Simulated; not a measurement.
# Tl2K2O2, PBE: a self-consistent calculation at fixed positions

Program: an electronic-structure code (development build), plane waves with its own PAW datasets. The cell is strained, with displaced atoms. It was generated, and needn't be a real material.

## Input

Lengths are in Å, energies in eV and positions fractional. Keys for the starting density, mixing and convergence are left out.

```yaml
crystal:
  lattice:
    - [0.015769, 3.628563, -0.000848]
    - [6.516862, -1.786257, 0.006376]
    - [1.804644, 0.009187, -6.045458]
  atoms:
    - { symbol: Tl, position: [0.346706, 0.736853, 0.860448] }
    - { symbol: Tl, position: [0.635555, 0.284737, 0.150011] }
    - { symbol: K, position: [0.126465, 0.257682, 0.64401] }
    - { symbol: K, position: [0.86606, 0.750823, 0.363564] }
    - { symbol: O, position: [0.752348, 0.508739, 0.741375] }
    - { symbol: O, position: [0.284963, 0.5209, 0.228676] }
kpoints:
  mp_grid: { grid: [5, 3, 3], shift: [0.0, 0.5, 0.5] }
magnetization:
  spin_polarized: false
scf:
  occupations: { method: gaussian, width: 0.0464 }
  lower_state_search: "off"
hamiltonian:
  pseudopotentials: { kind: paw }
  xc: pbe
basis:
  ecutwfc: 420
```

## Result

- Free energy: -27099.2788 eV per cell, -4516.5465 eV per atom (its zero depends on the PAW datasets)
- Energy extrapolated to zero smearing: -27099.2788 eV per cell
- Valence electrons: 56
- k-points at the start of the run: 23
- Spin: not polarised

Electrons near each atom are the smooth valence density's integral over a sphere (radii in Å: Tl 1.40, K 1.40, O 0.95). The spheres may overlap, only waves up to 11 Å⁻¹ are summed, and the values aren't ionic charges.

| Atom | Electrons |
|---|---|
| Tl 1 | 11.24 |
| Tl 2 | 11.22 |
| K 3 | 7.89 |
| K 4 | 7.92 |
| O 5 | 5.51 |
| O 6 | 5.53 |

Long-wave Fourier components of the smooth valence density, as the integral over the cell of the density times exp(-iG·r), in electrons:

| h k l | d, Å | Re | Im |
|---|---|---|---|
| 0 1 0 | 6.254 | -15.1 | 1.33 |
| 0 0 1 | 6.047 | 4.20 | -0.13 |
| 0 1 1 | 5.141 | -6.56 | 1.19 |
| 0 1 -1 | 3.835 | 2.05 | -0.24 |
| 1 0 0 | 3.492 | -3.13 | -0.22 |
| 1 -1 0 | 3.477 | -2.21 | -0.97 |
| 0 2 1 | 3.171 | 0.64 | 0.48 |
| 1 0 1 | 3.135 | -4.50 | 0.30 |
| 0 2 0 | 3.127 | -15.0 | 0.73 |
| 1 -1 -1 | 3.123 | -6.26 | 1.52 |
| 0 1 2 | 3.089 | -14.0 | 3.38 |
| 0 0 2 | 3.024 | -14.6 | -1.39 |
| 1 0 -1 | 2.925 | -14.7 | -3.46 |
| 1 -1 1 | 2.917 | -14.2 | -0.85 |

This state isn't known to be the ground state.
